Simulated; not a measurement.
# Rb2KF6V, PBE: a self-consistent calculation at fixed positions

Program: an electronic-structure code (development build), plane waves with its own PAW datasets. The cell is disordered. It was generated, and needn't be a real material.

## Input

Lengths are in Å, energies in eV and positions fractional. Keys for the starting density, mixing and convergence are left out.

```yaml
crystal:
  lattice:
    - [4.334763, -3.760131, 1.396746]
    - [1.313968, 5.605868, -0.582859]
    - [0.174593, -0.35191, 6.153405]
  atoms:
    - { symbol: Rb, position: [0.215527, 0.07508, 0.299333] }
    - { symbol: Rb, position: [0.690455, 0.77221, 0.006543] }
    - { symbol: K, position: [0.311286, 0.667241, 0.596249] }
    - { symbol: F, position: [0.987369, 0.199048, 0.757083] }
    - { symbol: F, position: [0.205528, 0.106201, 0.822321] }
    - { symbol: F, position: [0.626377, 0.153402, 0.57521] }
    - { symbol: F, position: [0.204726, 0.680074, 0.022799] }
    - { symbol: F, position: [0.155344, 0.339378, 0.984872] }
    - { symbol: F, position: [0.812335, 0.460387, 0.63663] }
    - { symbol: V, position: [0.842592, 0.408697, 0.265143] }
kpoints:
  mp_grid: { grid: [4, 4, 3], shift: [0.0, 0.0, 0.0] }
magnetization:
  spin_polarized: false
scf:
  occupations: { method: fermi_dirac }
  lower_state_search: "off"
hamiltonian:
  pseudopotentials: { kind: paw }
  xc: pbe
basis:
  ecutwfc: 420
```

## Result

- Free energy: -15825.1269 eV per cell, -1582.5127 eV per atom (its zero depends on the PAW datasets)
- Energy extrapolated to zero smearing: -15824.8732 eV per cell
- Valence electrons: 82
- k-points at the start of the run: 26
- Spin: not polarised

Electrons near each atom are the smooth valence density's integral over a sphere (radii in Å: Rb 1.40, K 1.40, F 0.96, V 1.40). The spheres may overlap, only waves up to 11 Å⁻¹ are summed, and the values aren't ionic charges.

| Atom | Electrons |
|---|---|
| Rb 1 | 7.50 |
| Rb 2 | 7.50 |
| K 3 | 7.89 |
| F 4 | 6.67 |
| F 5 | 6.63 |
| F 6 | 6.66 |
| F 7 | 6.69 |
| F 8 | 6.68 |
| F 9 | 6.68 |
| V 10 | 11.68 |

Long-wave Fourier components of the smooth valence density, as its integral over the cell times exp(-iG·r), in electrons:

| h k l | d, Å | Re | Im |
|---|---|---|---|
| 0 0 1 | 5.895 | 3.81 | 6.56 |
| 0 1 0 | 5.096 | -7.28 | -12.9 |
| 1 0 0 | 5.028 | 13.9 | -4.50 |
| 1 -1 0 | 4.848 | -11.6 | 2.43 |
| 1 0 1 | 4.424 | 12.1 | -10.4 |
| 1 -1 1 | 4.333 | 4.67 | 14.5 |
| 0 1 -1 | 3.879 | -3.79 | 1.14 |
| 0 1 1 | 3.832 | 3.19 | 11.3 |
| 1 0 -1 | 3.419 | 2.68 | -10.6 |
| 1 -1 -1 | 3.345 | 21.3 | 4.43 |
| 1 1 0 | 2.967 | -1.18 | -19.0 |
| 0 0 2 | 2.947 | -1.53 | -6.81 |
| 2 -1 1 | 2.897 | -14.9 | 23.5 |
| 1 0 2 | 2.884 | -3.33 | -0.73 |

This state isn't known to be the ground state.
